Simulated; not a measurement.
# Ti2O4, LDA +U: a self-consistent calculation at fixed positions

Program: an electronic-structure code (development build), plane waves with its own PAW datasets. The cell is strained, with displaced atoms. It was generated, and needn't be a real material.

## Input

Lengths are in Å, energies in eV and positions fractional. Keys for the starting density, mixing and convergence are left out.

```yaml
crystal:
  lattice:
    - [4.513227, -0.001832, -0.062214]
    - [-0.001832, 4.70897, 0.001064]
    - [-0.040071, 0.000685, 3.026502]
  atoms:
    - { symbol: Ti, position: [0.040179, 0.018674, 0.97951], spin: 1, spin_axis: [0.22223, -0.97491, -0.01324] }
    - { symbol: Ti, position: [0.500487, 0.543372, 0.474844], spin: 1, spin_axis: [0.9224, -0.099, 0.37332] }
    - { symbol: O, position: [0.340274, 0.26136, 0.963996] }
    - { symbol: O, position: [0.199222, 0.752332, 0.592966] }
    - { symbol: O, position: [0.734238, 0.709389, 0.028563] }
    - { symbol: O, position: [0.799617, 0.226645, 0.530002] }
kpoints:
  mp_grid: { grid: [4, 4, 6], shift: [0.0, 0.5, 0.5] }
magnetization:
  noncollinear: true
  spin_orbit: false
scf:
  occupations: { method: fermi_dirac, width: 0.0106 }
hamiltonian:
  pseudopotentials: { kind: paw }
  xc: lda
  hubbard:
    projectors: all-electron-ortho-atomic
    sites: [{ species: Ti, l: d, u_eff: 2.2 }]
basis:
  ecutwfc: 420
```

## Result

- Free energy: -7124.8577 eV per cell, -1187.4763 eV per atom (its zero depends on the PAW datasets)
- Energy extrapolated to zero smearing: -7124.8577 eV per cell
- Valence electrons: 48
- k-points at the start of the run: 96
- Spin: spinor wavefunctions, with every site's spin moment under 0.01 μB

Electrons near each atom are the smooth valence density's integral over a sphere (radii in Å: Ti 1.40, O 0.95). The spheres may overlap, only waves up to 11 Å⁻¹ are summed, and the values aren't ionic charges.

| Atom | Electrons |
|---|---|
| Ti 1 | 11.90 |
| Ti 2 | 11.98 |
| O 3 | 5.72 |
| O 4 | 5.81 |
| O 5 | 5.70 |
| O 6 | 5.64 |

Eigenvalues of the Hubbard occupation matrices (spin and orbital together):

- Ti 1 3d: 0.14 0.14 0.19 0.19 0.21 0.21 0.27 0.27 0.31 0.31
- Ti 2 3d: 0.13 0.13 0.19 0.19 0.22 0.22 0.27 0.27 0.31 0.31

Long-wave Fourier components of the smooth valence density, as its integral over the cell times exp(-iG·r), in electrons:

| h k l | d, Å | Re | Im |
|---|---|---|---|
| 0 1 0 | 4.709 | -0.60 | 1.24 |
| 1 0 0 | 4.512 | -0.36 | -1.33 |
| 1 -1 0 | 3.259 | 14.8 | -1.38 |
| 1 1 0 | 3.257 | 15.1 | -3.01 |
| 0 0 1 | 3.026 | 0.71 | 3.38 |
| 0 1 1 | 2.546 | 10.6 | 0.09 |
| 0 1 -1 | 2.545 | 9.68 | -3.95 |
| 1 0 -1 | 2.545 | 4.32 | -3.77 |
| 1 0 1 | 2.482 | 10.3 | 0.80 |
| 0 2 0 | 2.354 | -3.49 | -6.58 |
| 2 0 0 | 2.256 | -0.27 | -0.28 |
| 1 -1 -1 | 2.240 | 11.5 | -2.41 |
| 1 1 -1 | 2.238 | -11.1 | -2.32 |
| 1 -1 1 | 2.196 | 13.0 | -7.22 |

This state isn't known to be the ground state.
